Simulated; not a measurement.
# Si2ThOs2, PBE: a self-consistent calculation at fixed positions

Program: an electronic-structure code (development build), plane waves with its own PAW datasets. The cell is strained, with displaced atoms. It was generated, and needn't be a real material.

## Input

Lengths are in Å, energies in eV and positions fractional. Keys for the starting density, mixing and convergence are left out.

```yaml
crystal:
  lattice:
    - [-0.037004, 4.170359, -0.004373]
    - [4.134885, -0.037004, 0.010937]
    - [2.036137, 2.071798, -4.903986]
  atoms:
    - { symbol: Si, position: [0.414565, 0.369775, 0.225702] }
    - { symbol: Si, position: [0.643932, 0.618748, 0.747551] }
    - { symbol: Th, position: [0.00493, 0.007531, 0.018072] }
    - { symbol: Os, position: [0.760344, 0.247539, 0.482957] }
    - { symbol: Os, position: [0.257535, 0.771522, 0.481589] }
kpoints:
  mp_grid: { grid: [5, 5, 4], shift: [0.5, 0.0, 0.0] }
magnetization:
  spin_polarized: false
scf:
  occupations: { method: fermi_dirac }
  lower_state_search: "off"
hamiltonian:
  pseudopotentials: { kind: paw }
  xc: pbe
basis:
  ecutwfc: 420
```

## Result

- Free energy: -37277.6557 eV per cell, -7455.5311 eV per atom (its zero depends on the PAW datasets)
- Energy extrapolated to zero smearing: -37277.6168 eV per cell
- Valence electrons: 52
- k-points at the start of the run: 51
- Spin: not polarised

Electrons near each atom are the smooth valence density's integral over a sphere (radii in Å: Si 1.40, Th 1.40, Os 1.40). The spheres may overlap, only waves up to 11 Å⁻¹ are summed, and the values aren't ionic charges.

| Atom | Electrons |
|---|---|
| Si 1 | 4.23 |
| Si 2 | 4.05 |
| Th 3 | 8.63 |
| Os 4 | 15.15 |
| Os 5 | 15.15 |

Long-wave Fourier components of the smooth valence density, as its integral over the cell times exp(-iG·r), in electrons:

| h k l | d, Å | Re | Im |
|---|---|---|---|
| 0 0 1 | 4.907 | -17.6 | -3.72 |
| 1 0 1 | 3.841 | 2.83 | -0.59 |
| 1 0 0 | 3.835 | 3.25 | 0.32 |
| 0 1 0 | 3.817 | 4.85 | -0.49 |
| 0 1 1 | 3.803 | 1.32 | -1.36 |
| 1 -1 0 | 2.962 | -12.2 | -0.52 |
| 1 1 1 | 2.910 | -12.1 | -0.76 |
| 1 0 2 | 2.576 | 3.65 | -0.65 |
| 0 1 -1 | 2.572 | 2.25 | 0.36 |
| 1 0 -1 | 2.571 | 3.29 | 0.02 |
| 0 1 2 | 2.559 | 4.21 | -0.39 |
| 1 -1 1 | 2.542 | 17.3 | 1.50 |
| 1 -1 -1 | 2.530 | 17.3 | -1.30 |
| 1 1 0 | 2.506 | 17.0 | -1.89 |

This state isn't known to be the ground state.
